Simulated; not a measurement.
# Ge2Ti2Y2, HSE06: a self-consistent calculation at fixed positions

Program: an electronic-structure code (development build), plane waves with its own PAW datasets. The cell matches entry 1521602 of the Crystallography Open Database, at 1.020 times its volume per atom.

## Input

Lengths are in Å, energies in eV and positions fractional. Keys for the starting density, mixing and convergence are left out.

```yaml
crystal:
  lattice:
    - [0.0, 4.075611, 0.0]
    - [4.075611, 0.0, 0.0]
    - [2.037806, 2.037806, -7.67914]
  atoms:
    - { symbol: Ge, position: [0.136, 0.136, 0.728], spin: 0.0 }
    - { symbol: Ge, position: [0.864, 0.864, 0.272], spin: 0.0 }
    - { symbol: Ti, position: [0.5, 0.0, 0.0], spin: 1.0 }
    - { symbol: Ti, position: [0.0, 0.5, 0.0], spin: -1.0 }
    - { symbol: "Y", position: [0.333, 0.333, 0.334], spin: 0.0 }
    - { symbol: "Y", position: [0.667, 0.667, 0.666], spin: 0.0 }
kpoints:
  mp_grid: { grid: [5, 5, 3], shift: [0, 0, 0] }
magnetization:
  spin_polarized: true
scf:
  occupations: { method: fermi_dirac, width: 0.0672 }
hamiltonian:
  pseudopotentials: { kind: paw }
  xc: hse06
basis:
  ecutwfc: 420
```

## Result

- Free energy: -21296.5461 eV per cell, -3549.4244 eV per atom (its zero depends on the PAW datasets)
- Energy extrapolated to zero smearing: -21296.5363 eV per cell
- Valence electrons: 74
- k-points at the start of the run: 38
- Spin: collinear
- Total spin moment of the cell: about 4.0 μB

Electrons near each atom are the smooth valence density's integral over a sphere (radii in Å: Ge 1.40, Ti 1.40, Y 1.40). The spheres may overlap, only waves up to 11 Å⁻¹ are summed, and the values aren't ionic charges. The spin moments are the program's own, from other spheres that don't overlap.

| Atom | Electrons | Spin moment, μB |
|---|---|---|
| Ge 1 | 13.14 | -0.08 |
| Ge 2 | 13.14 | -0.08 |
| Ti 3 | 10.73 | 1.29 |
| Ti 4 | 10.73 | 1.29 |
| Y 5 | 8.86 | 0.17 |
| Y 6 | 8.86 | 0.17 |

Long-wave Fourier components of the smooth valence density, as its integral over the cell times exp(-iG·r), in electrons:

| h k l | d, Å | Re | Im |
|---|---|---|---|
| 0 0 1 | 7.679 | 8.66 | 0.00 |
| 0 1 0 | 3.939 | 7.74 | 0.00 |
| 1 0 0 | 3.939 | 7.74 | 0.00 |
| 0 1 1 | 3.939 | 7.74 | 0.00 |
| 1 0 1 | 3.939 | 7.74 | 0.00 |
| 0 0 2 | 3.840 | -10.7 | 0.00 |
| 0 1 2 | 3.189 | -5.81 | 0.00 |
| 0 1 -1 | 3.189 | -5.81 | 0.00 |
| 1 0 2 | 3.189 | -5.81 | 0.00 |
| 1 0 -1 | 3.189 | -5.81 | 0.00 |
| 1 1 1 | 2.882 | 15.0 | 0.00 |
| 1 -1 0 | 2.882 | 15.0 | 0.00 |
| 1 1 0 | 2.698 | -20.3 | 0.00 |
| 1 1 2 | 2.698 | -20.3 | 0.00 |

This state isn't known to be the ground state.
